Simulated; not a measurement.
# Rh4Th2, PBE0: a self-consistent calculation at fixed positions

Program: an electronic-structure code (development build), plane waves with its own PAW datasets. The cell is a known structure type with other elements put in, at an estimated volume. It was generated, and needn't be a real material.

## Input

Lengths are in Å, energies in eV and positions fractional. Keys for the starting density, mixing and convergence are left out.

```yaml
crystal:
  lattice:
    - [0.0, 3.759002, 3.759002]
    - [3.759002, 0.0, 3.759002]
    - [3.759002, 3.759002, 0.0]
  atoms:
    - { symbol: Rh, position: [0.625, 0.625, 0.625] }
    - { symbol: Rh, position: [0.125, 0.625, 0.625] }
    - { symbol: Rh, position: [0.625, 0.625, 0.125] }
    - { symbol: Rh, position: [0.625, 0.125, 0.625] }
    - { symbol: Th, position: [0.0, 0.0, 0.0] }
    - { symbol: Th, position: [0.25, 0.25, 0.25] }
kpoints:
  mp_grid: { grid: [3, 3, 3], shift: [0, 0, 0] }
magnetization:
  spin_polarized: false
scf:
  occupations: { method: fermi_dirac }
hamiltonian:
  pseudopotentials: { kind: paw }
  xc: pbe0
basis:
  ecutwfc: 420
```

## Result

The hybrid ran on the mesh above. Its free energy and density were then corrected to a 4×4×4 mesh, by adding the change that a PBE run showed between the two meshes.

- Free energy: -52086.5108 eV per cell, -8681.0851 eV per atom (its zero depends on the PAW datasets)
- Valence electrons: 92
- k-points at the start of the run: 4
- Spin: not polarised

Electrons near each atom are the smooth valence density's integral over a sphere (radii in Å: Rh 1.40, Th 1.40). The spheres may overlap, only waves up to 11 Å⁻¹ are summed, and the values aren't ionic charges.

| Atom | Electrons |
|---|---|
| Rh 1 | 16.58 |
| Rh 2 | 16.58 |
| Rh 3 | 16.58 |
| Rh 4 | 16.58 |
| Th 5 | 8.67 |
| Th 6 | 8.67 |

Long-wave Fourier components of the smooth valence density, as the integral over the cell of the density times exp(-iG·r), in electrons:

| h k l | d, Å | Re | Im |
|---|---|---|---|
| 0 1 0 | 4.340 | -12.5 | 12.5 |
| 1 0 0 | 4.340 | -12.5 | 12.5 |
| 1 1 1 | 4.340 | -12.5 | -12.5 |
| 0 0 1 | 4.340 | -12.5 | 12.5 |
| 1 1 2 | 2.658 | 5.56 | 0.00 |
| 1 2 1 | 2.658 | 5.56 | 0.00 |
| 1 -1 0 | 2.658 | 5.56 | 0.00 |
| 2 1 1 | 2.658 | 5.56 | 0.00 |
| 0 1 -1 | 2.658 | 5.56 | 0.00 |
| 1 0 -1 | 2.658 | 5.56 | 0.00 |
| 0 2 1 | 2.267 | 13.0 | 13.0 |
| 1 2 2 | 2.267 | 13.0 | -13.0 |
| 2 0 1 | 2.267 | 13.0 | 13.0 |
| 2 1 2 | 2.267 | 13.0 | -13.0 |

This state isn't known to be the ground state.
